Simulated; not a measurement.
# Na2AgCr, PBE: a self-consistent calculation at fixed positions

Program: an electronic-structure code (development build), plane waves with its own PAW datasets. The cell is disordered. It was generated, and needn't be a real material.

## Input

Lengths are in Å, energies in eV and positions fractional. Keys for the starting density, mixing and convergence are left out.

```yaml
crystal:
  lattice:
    - [4.0548, -0.122613, -0.241677]
    - [0.300025, 4.017567, -0.548401]
    - [0.456256, -0.79659, 4.597466]
  atoms:
    - { symbol: Na, position: [0.093652, 0.963986, 0.537248] }
    - { symbol: Na, position: [0.992692, 0.605378, 0.954699] }
    - { symbol: Ag, position: [0.621064, 0.510381, 0.441095] }
    - { symbol: Cr, position: [0.564206, 0.12008, 0.917583] }
kpoints:
  mp_grid: { grid: [5, 5, 4], shift: [0.0, 0.0, 0.5] }
magnetization:
  spin_polarized: false
scf:
  occupations: { method: fermi_dirac }
  lower_state_search: "off"
hamiltonian:
  pseudopotentials: { kind: paw }
  xc: pbe
basis:
  ecutwfc: 420
```

## Result

- Free energy: -13935.6685 eV per cell, -3483.9171 eV per atom (its zero depends on the PAW datasets)
- Energy extrapolated to zero smearing: -13935.5135 eV per cell
- Valence electrons: 51
- k-points at the start of the run: 50
- Spin: not polarised

Electrons near each atom are the smooth valence density's integral over a sphere (radii in Å: Na 1.40, Ag 1.40, Cr 1.40). The spheres may overlap, only waves up to 11 Å⁻¹ are summed, and the values aren't ionic charges.

| Atom | Electrons |
|---|---|
| Na 1 | 8.60 |
| Na 2 | 8.57 |
| Ag 3 | 18.15 |
| Cr 4 | 13.04 |

Long-wave Fourier components of the smooth valence density, as its integral over the cell times exp(-iG·r), in electrons:

| h k l | d, Å | Re | Im |
|---|---|---|---|
| 0 0 1 | 4.474 | -4.69 | 3.94 |
| 1 0 0 | 4.051 | -7.47 | 11.0 |
| 0 1 0 | 3.879 | -5.47 | -0.32 |
| 0 1 -1 | 3.485 | 5.21 | -13.1 |
| 1 0 1 | 3.100 | 4.27 | 1.10 |
| 1 0 -1 | 2.914 | -0.03 | -3.13 |
| 1 1 0 | 2.901 | 5.46 | 0.75 |
| 1 -1 0 | 2.711 | 0.31 | -19.1 |
| 1 1 -1 | 2.659 | -13.3 | 24.8 |
| 1 -1 1 | 2.626 | -22.7 | -2.68 |
| 0 1 1 | 2.577 | 6.71 | 3.68 |
| 1 1 1 | 2.259 | -24.9 | 13.8 |
| 0 1 -2 | 2.247 | -5.75 | 8.67 |
| 0 0 2 | 2.237 | 20.8 | 13.4 |

This state isn't known to be the ground state.
